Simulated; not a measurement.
# C2OH4F, r2SCAN: a self-consistent calculation at fixed positions

Program: an electronic-structure code (development build), plane waves with its own PAW datasets. The system is an isolated atom, molecule or cluster in a periodic box.

## Input

Lengths are in Å, energies in eV and positions fractional. Keys for the starting density, mixing and convergence are left out.

```yaml
crystal:
  lattice:
    - [11.801215, 0.0, 0.0]
    - [0.0, 12.103688, 0.0]
    - [0.0, 0.0, 12.070489]
  atoms:
    - { symbol: C, position: [0.531926364, 0.51926802, 0.386697066], spin: 1.0 }
    - { symbol: C, position: [0.455062929, 0.47735315, 0.479504791] }
    - { symbol: O, position: [0.522385737, 0.444992908, 0.57059576] }
    - { symbol: H, position: [0.60729529, 0.474704274, 0.386037151] }
    - { symbol: H, position: [0.550311692, 0.605236824, 0.402201737] }
    - { symbol: H, position: [0.39939725, 0.543209873, 0.507585136] }
    - { symbol: F, position: [0.39270471, 0.394763176, 0.443847578] }
    - { symbol: H, position: [0.534831711, 0.511292433, 0.613962849] }
kpoints:
  mp_grid: { grid: [1, 1, 1], shift: [0.0, 0.0, 0.0] }
magnetization:
  spin_polarized: true
scf:
  occupations: { method: fermi_dirac }
hamiltonian:
  pseudopotentials: { kind: paw }
  xc: r2scan
basis:
  ecutwfc: 500
```

## Result

- Free energy: -1942.5399 eV per cell, -242.8175 eV per atom (its zero depends on the PAW datasets)
- Energy extrapolated to zero smearing: -1942.5399 eV per cell
- Valence electrons: 25
- k-points at the start of the run: 1
- Spin: collinear
- Total spin moment of the cell: about 1.0 μB

Electrons near each atom are the smooth valence density's integral over a sphere (radii in Å: C 1.06, O 0.95, H 0.66, F 0.96). The spheres may overlap, only waves up to 11 Å⁻¹ are summed, and the values aren't ionic charges. The spin moments are the program's own, from other spheres that don't overlap.

| Atom | Electrons | Spin moment, μB |
|---|---|---|
| C 1 | 4.32 | 0.16 |
| C 2 | 5.30 | 0.00 |
| O 3 | 5.99 | 0.03 |
| H 4 | 0.94 | 0.00 |
| H 5 | 0.89 | 0.00 |
| H 6 | 0.92 | 0.00 |
| F 7 | 6.92 | 0.01 |
| H 8 | 1.05 | 0.00 |

Long-wave Fourier components of the smooth valence density, as its integral over the cell times exp(-iG·r), in electrons:

| h k l | d, Å | Re | Im |
|---|---|---|---|
| 0 1 0 | 12.104 | -22.2 | -5.76 |
| 0 0 1 | 12.070 | -21.7 | -3.46 |
| 1 0 0 | 11.801 | -22.0 | -3.29 |
| 0 1 1 | 8.547 | 19.1 | 8.24 |
| 0 1 -1 | 8.547 | 19.3 | 2.49 |
| 1 1 0 | 8.450 | 17.2 | 7.13 |
| 1 -1 0 | 8.450 | 22.2 | -2.31 |
| 1 0 1 | 8.438 | 18.1 | 6.09 |
| 1 0 -1 | 8.438 | 20.1 | 0.78 |
| 1 1 1 | 6.922 | -14.2 | -8.07 |
| 1 1 -1 | 6.922 | -15.3 | -5.95 |
| 1 -1 1 | 6.922 | -18.4 | -1.55 |
| 1 -1 -1 | 6.922 | -20.3 | 5.15 |
| 0 2 0 | 6.052 | 15.1 | 9.11 |

This state isn't known to be the ground state.
